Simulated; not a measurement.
# F6MgPt, r2SCAN: a self-consistent calculation at fixed positions

Program: an electronic-structure code (development build), plane waves with its own PAW datasets. The cell is a known structure type with other elements put in, then strained and with its atoms displaced. It was generated, and needn't be a real material.

## Input

Lengths are in Å, energies in eV and positions fractional. Keys for the starting density, mixing and convergence are left out.

```yaml
crystal:
  lattice:
    - [2.434057, 4.215151, -0.004081]
    - [-2.436767, 4.216716, -0.008176]
    - [0.004598, -2.817007, 4.413879]
  atoms:
    - { symbol: F, position: [0.276248, 0.599184, 0.792847] }
    - { symbol: F, position: [0.921089, 0.259478, 0.776938] }
    - { symbol: F, position: [0.60825, 0.914076, 0.772926] }
    - { symbol: F, position: [0.767188, 0.39807, 0.235213] }
    - { symbol: F, position: [0.10782, 0.789117, 0.242369] }
    - { symbol: F, position: [0.384485, 0.12841, 0.244205] }
    - { symbol: Mg, position: [0.466994, 0.503929, 0.466882] }
    - { symbol: Pt, position: [0.983145, 0.998482, 0.989305] }
kpoints:
  mp_grid: { grid: [5, 5, 4], shift: [0.5, 0.5, 0.0] }
magnetization:
  spin_polarized: false
scf:
  occupations: { method: fermi_dirac }
  lower_state_search: "off"
hamiltonian:
  pseudopotentials: { kind: paw }
  xc: r2scan
basis:
  ecutwfc: 500
```

## Result

- Free energy: -19321.8881 eV per cell, -2415.2360 eV per atom (its zero depends on the PAW datasets)
- Energy extrapolated to zero smearing: -19321.8881 eV per cell
- Valence electrons: 70
- k-points at the start of the run: 51
- Spin: not polarised

Electrons near each atom are the smooth valence density's integral over a sphere (radii in Å: F 0.96, Mg 1.40, Pt 1.40). The spheres may overlap, only waves up to 11 Å⁻¹ are summed, and the values aren't ionic charges.

| Atom | Electrons |
|---|---|
| F 1 | 6.79 |
| F 2 | 6.80 |
| F 3 | 6.87 |
| F 4 | 6.83 |
| F 5 | 6.95 |
| F 6 | 6.81 |
| Mg 7 | 10.00 |
| Pt 8 | 18.54 |

Long-wave Fourier components of the smooth valence density, as its integral over the cell times exp(-iG·r), in electrons:

| h k l | d, Å | Re | Im |
|---|---|---|---|
| 0 0 1 | 4.410 | 10.4 | -1.09 |
| 1 1 -1 | 4.020 | 6.73 | 1.93 |
| 1 0 0 | 4.017 | 5.69 | -1.36 |
| 0 1 0 | 4.016 | 5.85 | -1.29 |
| 0 1 -1 | 3.562 | 21.0 | -1.48 |
| 1 0 -1 | 3.556 | 22.2 | 1.26 |
| 1 1 0 | 3.550 | 21.9 | 1.35 |
| 1 1 -2 | 2.606 | 14.8 | -0.97 |
| 1 0 1 | 2.602 | 13.0 | 3.07 |
| 0 1 1 | 2.599 | 12.7 | 1.46 |
| 1 -1 0 | 2.435 | 3.11 | 2.53 |
| 1 2 -1 | 2.435 | -2.54 | 3.97 |
| 2 1 -1 | 2.434 | 2.72 | 4.03 |
| 0 1 -2 | 2.244 | 1.88 | 3.46 |

This state isn't known to be the ground state.
